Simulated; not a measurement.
# CaSe, r2SCAN: a self-consistent calculation at fixed positions

Program: an electronic-structure code (development build), plane waves with its own PAW datasets. The cell is a known structure type with other elements put in, at an estimated volume. It was generated, and needn't be a real material.

## Input

Lengths are in Å, energies in eV and positions fractional. Keys for the starting density, mixing and convergence are left out.

```yaml
crystal:
  lattice:
    - [0.0, 2.981591, 2.981591]
    - [2.981591, 0.0, 2.981591]
    - [2.981591, 2.981591, 0.0]
  atoms:
    - { symbol: Ca, position: [0.0, 0.0, 0.0] }
    - { symbol: Se, position: [0.5, 0.5, 0.5] }
kpoints:
  mp_grid: { grid: [5, 5, 5], shift: [0.0, 0.0, 0.0] }
magnetization:
  spin_polarized: false
scf:
  occupations: { method: fermi_dirac }
  lower_state_search: "off"
hamiltonian:
  pseudopotentials: { kind: paw }
  xc: r2scan
basis:
  ecutwfc: 500
```

## Result

- Free energy: -7304.4448 eV per cell, -3652.2224 eV per atom (its zero depends on the PAW datasets)
- Energy extrapolated to zero smearing: -7304.4448 eV per cell
- Valence electrons: 26
- k-points at the start of the run: 10
- Spin: not polarised

Electrons near each atom are the smooth valence density's integral over a sphere (radii in Å: Ca 1.40, Se 1.40). The spheres may overlap, only waves up to 11 Å⁻¹ are summed, and the values aren't ionic charges.

| Atom | Electrons |
|---|---|
| Ca 1 | 8.37 |
| Se 2 | 15.21 |

Long-wave Fourier components of the smooth valence density, as its integral over the cell times exp(-iG·r), in electrons:

| h k l | d, Å | Re | Im |
|---|---|---|---|
| 0 0 1 | 3.443 | -5.74 | 0.00 |
| 0 1 0 | 3.443 | -5.74 | 0.00 |
| 1 0 0 | 3.443 | -5.74 | 0.00 |
| 1 1 1 | 3.443 | -5.74 | 0.00 |
| 0 1 1 | 2.982 | 16.5 | 0.00 |
| 1 0 1 | 2.982 | 16.5 | 0.00 |
| 1 1 0 | 2.982 | 16.5 | 0.00 |
| 0 1 -1 | 2.108 | 12.0 | 0.00 |
| 1 0 -1 | 2.108 | 12.0 | 0.00 |
| 1 1 2 | 2.108 | 12.0 | 0.00 |
| 1 2 1 | 2.108 | 12.0 | 0.00 |
| 1 -1 0 | 2.108 | 12.0 | 0.00 |
| 2 1 1 | 2.108 | 12.0 | 0.00 |
| 0 1 2 | 1.798 | -3.86 | 0.00 |

This state isn't known to be the ground state.
